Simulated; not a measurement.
# K2MoNaF6, a composed functional: a self-consistent calculation at fixed positions

Program: an electronic-structure code (development build), plane waves with its own PAW datasets. The cell is a known structure type with other elements put in, at an estimated volume. It was generated, and needn't be a real material.

## Input

Lengths are in Å, energies in eV and positions fractional. Keys for the starting density, mixing and convergence are left out.

```yaml
crystal:
  lattice:
    - [0.0, 4.22315602, 4.22315602]
    - [4.22315602, 0.0, 4.22315602]
    - [4.22315602, 4.22315602, 0.0]
  atoms:
    - { symbol: K, position: [0.25, 0.25, 0.25] }
    - { symbol: K, position: [0.75, 0.75, 0.75] }
    - { symbol: Mo, position: [0.0, 0.0, 0.0] }
    - { symbol: Na, position: [0.5, 0.5, 0.5] }
    - { symbol: F, position: [0.765, 0.235, 0.235] }
    - { symbol: F, position: [0.235, 0.765, 0.235] }
    - { symbol: F, position: [0.235, 0.765, 0.765] }
    - { symbol: F, position: [0.765, 0.235, 0.765] }
    - { symbol: F, position: [0.235, 0.235, 0.765] }
    - { symbol: F, position: [0.765, 0.765, 0.235] }
kpoints:
  mp_grid: { grid: [4, 4, 4], shift: [0.0, 0.0, 0.0] }
magnetization:
  spin_polarized: false
scf:
  occupations: { method: gaussian, width: 0.0212 }
  lower_state_search: "off"
hamiltonian:
  pseudopotentials: { kind: paw }
  xc:
    exchange: { pbe: { weight: 1.0, kappa: 0.638, mu: 0.1063 } }
    correlation: pbe
basis:
  ecutwfc: 420
```

## Result

- Free energy: -14150.6643 eV per cell, -1415.0664 eV per atom (its zero depends on the PAW datasets)
- Energy extrapolated to zero smearing: -14150.6587 eV per cell
- Valence electrons: 83
- k-points at the start of the run: 8
- Spin: not polarised

Electrons near each atom are the smooth valence density's integral over a sphere (radii in Å: K 1.40, Mo 1.40, Na 1.40, F 0.96). The spheres may overlap, only waves up to 11 Å⁻¹ are summed, and the values aren't ionic charges.

| Atom | Electrons |
|---|---|
| K 1 | 7.79 |
| K 2 | 7.79 |
| Mo 3 | 13.31 |
| Na 4 | 8.52 |
| F 5 | 6.72 |
| F 6 | 6.72 |
| F 7 | 6.72 |
| F 8 | 6.72 |
| F 9 | 6.72 |
| F 10 | 6.72 |

Long-wave Fourier components of the smooth valence density, as its integral over the cell times exp(-iG·r), in electrons:

| h k l | d, Å | Re | Im |
|---|---|---|---|
| 0 0 1 | 4.877 | 6.65 | 0.00 |
| 0 1 0 | 4.877 | 6.65 | 0.00 |
| 1 0 0 | 4.877 | 6.65 | 0.00 |
| 1 1 1 | 4.877 | 6.65 | 0.00 |
| 0 1 1 | 4.223 | 17.4 | 0.00 |
| 1 0 1 | 4.223 | 17.4 | 0.00 |
| 1 1 0 | 4.223 | 17.4 | 0.00 |
| 0 1 -1 | 2.986 | 13.8 | 0.00 |
| 1 0 -1 | 2.986 | 13.8 | 0.00 |
| 1 1 2 | 2.986 | 13.8 | 0.00 |
| 1 2 1 | 2.986 | 13.8 | 0.00 |
| 1 -1 0 | 2.986 | 13.8 | 0.00 |
| 2 1 1 | 2.986 | 13.8 | 0.00 |
| 0 1 2 | 2.547 | -0.68 | 0.00 |

This state isn't known to be the ground state.
